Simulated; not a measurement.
# V4Mg4O12, a composed functional: a self-consistent calculation at fixed positions

Program: an electronic-structure code (development build), plane waves with its own PAW datasets. The cell is a slab in vacuum. It was generated, and needn't be a real material.

## Input

Lengths are in Å, energies in eV and positions fractional. Keys for the starting density, mixing and convergence are left out.

```yaml
crystal:
  lattice:
    - [5.829528, 0.0, 0.0]
    - [0.004297, 5.281382, 0.0]
    - [0.0, 0.0, 25.66088052]
  atoms:
    - { symbol: V, position: [0.668366, 0.9831, 0.44969371], spin: 2.0 }
    - { symbol: V, position: [0.098824, 0.959561, 0.63491965], spin: 2.0 }
    - { symbol: V, position: [0.677447, 0.007734, 0.33124351], spin: 2.0 }
    - { symbol: V, position: [0.118207, 0.978294, 0.5169503], spin: 2.0 }
    - { symbol: Mg, position: [0.883681, 0.487583, 0.42763475] }
    - { symbol: Mg, position: [0.3224, 0.459885, 0.611622] }
    - { symbol: Mg, position: [0.475588, 0.496084, 0.3581888] }
    - { symbol: Mg, position: [0.898261, 0.470986, 0.54121986] }
    - { symbol: O, position: [0.888088, 0.726249, 0.48495262] }
    - { symbol: O, position: [0.330124, 0.715215, 0.6687565] }
    - { symbol: O, position: [0.675823, 0.235757, 0.38994802] }
    - { symbol: O, position: [0.117085, 0.2012, 0.57603492] }
    - { symbol: O, position: [0.891505, 0.225432, 0.4832134] }
    - { symbol: O, position: [0.324242, 0.207689, 0.66706922] }
    - { symbol: O, position: [0.677966, 0.743777, 0.39006371] }
    - { symbol: O, position: [0.118161, 0.718521, 0.57548246] }
    - { symbol: O, position: [0.177397, 0.492204, 0.39156998] }
    - { symbol: O, position: [0.61143, 0.461087, 0.57330883] }
    - { symbol: O, position: [0.389193, 0.969384, 0.48262238] }
    - { symbol: O, position: [0.816299, 0.941833, 0.66824968] }
kpoints:
  mp_grid: { grid: [3, 4, 1], shift: [0.5, 0.0, 0.0] }
magnetization:
  spin_polarized: true
scf:
  occupations: { method: fermi_dirac, width: 0.1423 }
hamiltonian:
  pseudopotentials: { kind: paw }
  xc: { exchange: r2scan, correlation: pbesol }
efield:
  axis: 3
  dipole_correction: true
  amplitude: -0.051
basis:
  ecutwfc: 500
```

## Result

- Free energy: -26240.0838 eV per cell, -1312.0042 eV per atom (its zero depends on the PAW datasets)
- Energy extrapolated to zero smearing: -26239.9071 eV per cell
- Valence electrons: 164
- k-points at the start of the run: 7
- Spin: collinear
- Total spin moment of the cell: about 4.0 μB

Electrons near each atom are the smooth valence density's integral over a sphere (radii in Å: V 1.40, Mg 1.40, O 0.95). The spheres may overlap, only waves up to 11 Å⁻¹ are summed, and the values aren't ionic charges. The spin moments are the program's own, from other spheres that don't overlap.

| Atom | Electrons | Spin moment, μB |
|---|---|---|
| V 1 | 12.64 | 1.13 |
| V 2 | 12.62 | 0.51 |
| V 3 | 12.04 | 2.08 |
| V 4 | 12.77 | 0.99 |
| Mg 5 | 9.98 | 0.00 |
| Mg 6 | 9.94 | 0.00 |
| Mg 7 | 9.57 | 0.01 |
| Mg 8 | 10.04 | 0.00 |
| O 9 | 5.79 | -0.03 |
| O 10 | 5.41 | -0.76 |
| O 11 | 5.81 | -0.01 |
| O 12 | 5.80 | -0.02 |
| O 13 | 5.79 | -0.03 |
| O 14 | 5.47 | -0.60 |
| O 15 | 5.79 | -0.02 |
| O 16 | 5.78 | -0.02 |
| O 17 | 5.60 | -0.20 |
| O 18 | 5.51 | -0.73 |
| O 19 | 5.73 | -0.14 |
| O 20 | 5.41 | -0.39 |

Long-wave Fourier components of the smooth valence density, as the integral over the cell of the density times exp(-iG·r), in electrons:

| h k l | d, Å | Re | Im |
|---|---|---|---|
| 0 0 1 | 25.661 | -129 | 3.29 |
| 0 0 2 | 12.830 | 50.3 | -2.54 |
| 0 0 3 | 8.554 | 14.4 | -1.96 |
| 0 0 4 | 6.415 | -30.3 | 5.52 |
| 1 0 0 | 5.830 | 10.8 | 7.33 |
| 1 0 1 | 5.685 | 16.5 | 9.76 |
| 1 0 -1 | 5.685 | -47.0 | -24.3 |
| 1 0 2 | 5.307 | -18.9 | -15.0 |
| 1 0 -2 | 5.307 | 66.0 | 30.4 |
| 0 1 0 | 5.281 | 9.36 | 1.80 |
| 0 1 1 | 5.173 | -7.15 | 3.47 |
| 0 1 -1 | 5.173 | -2.45 | -5.34 |
| 0 0 5 | 5.132 | 7.78 | -4.06 |
| 0 1 2 | 4.884 | -0.32 | -5.22 |

This state isn't known to be the ground state.
